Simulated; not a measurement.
# CoSiFeCuS4, a composed functional: a self-consistent calculation at fixed positions

Program: an electronic-structure code (development build), plane waves with its own PAW datasets. The cell is a crystal's, with a point defect. It was generated, and needn't be a real material.

## Input

Lengths are in Å, energies in eV and positions fractional. Keys for the starting density, mixing and convergence are left out.

```yaml
crystal:
  lattice:
    - [-0.028568, 5.58435, 0.215066]
    - [5.107376, -0.028568, 0.011076]
    - [2.528552, 2.567172, -5.111058]
  atoms:
    - { symbol: Co, position: [0.00869, 0.006089, 0.994666] }
    - { symbol: Si, position: [0.504611, 0.505464, 0.977998] }
    - { symbol: Fe, position: [0.781889, 0.284313, 0.476462] }
    - { symbol: Cu, position: [0.211441, 0.757916, 0.48598] }
    - { symbol: S, position: [0.385953, 0.388071, 0.754022] }
    - { symbol: S, position: [0.585687, 0.153299, 0.266095] }
    - { symbol: S, position: [0.838555, 0.845859, 0.763574] }
    - { symbol: S, position: [0.147821, 0.591177, 0.270765] }
kpoints:
  mp_grid: { grid: [4, 4, 4], shift: [0.5, 0.0, 0.0] }
magnetization:
  spin_polarized: false
scf:
  occupations: { method: cold, width: 0.1469 }
  lower_state_search: "off"
hamiltonian:
  pseudopotentials: { kind: paw }
  xc: { exchange: r2scan, correlation: pbesol }
basis:
  ecutwfc: 500
```

## Result

- Free energy: -20537.3424 eV per cell, -2567.1678 eV per atom (its zero depends on the PAW datasets)
- Energy extrapolated to zero smearing: -20537.3480 eV per cell
- Valence electrons: 80
- k-points at the start of the run: 32
- Spin: not polarised

Electrons near each atom are the smooth valence density's integral over a sphere (radii in Å: Co 1.39, Si 1.40, Fe 1.40, Cu 1.40, S 1.32). The spheres may overlap, only waves up to 11 Å⁻¹ are summed, and the values aren't ionic charges.

| Atom | Electrons |
|---|---|
| Co 1 | 16.25 |
| Si 2 | 3.99 |
| Fe 3 | 15.69 |
| Cu 4 | 18.91 |
| S 5 | 5.60 |
| S 6 | 5.50 |
| S 7 | 5.57 |
| S 8 | 5.80 |

Long-wave Fourier components of the smooth valence density, as its integral over the cell times exp(-iG·r), in electrons:

| h k l | d, Å | Re | Im |
|---|---|---|---|
| 0 0 1 | 5.212 | -14.0 | -2.74 |
| 1 0 0 | 5.082 | 17.4 | -4.05 |
| 1 0 1 | 4.760 | 4.54 | 2.26 |
| 0 1 0 | 4.595 | 8.52 | 2.50 |
| 0 1 1 | 4.577 | 12.6 | -2.89 |
| 1 -1 0 | 3.785 | -11.9 | -4.98 |
| 1 1 1 | 3.744 | -11.9 | -2.58 |
| 1 -1 -1 | 3.138 | 41.3 | -10.2 |
| 1 1 0 | 3.126 | 38.0 | 7.87 |
| 1 0 -1 | 3.058 | 6.85 | 2.98 |
| 1 -1 1 | 2.993 | 38.8 | 17.6 |
| 1 1 2 | 2.963 | 37.4 | -6.24 |
| 0 1 -1 | 2.879 | 14.8 | -4.48 |
| 0 1 2 | 2.866 | 11.6 | 3.39 |

This state isn't known to be the ground state.
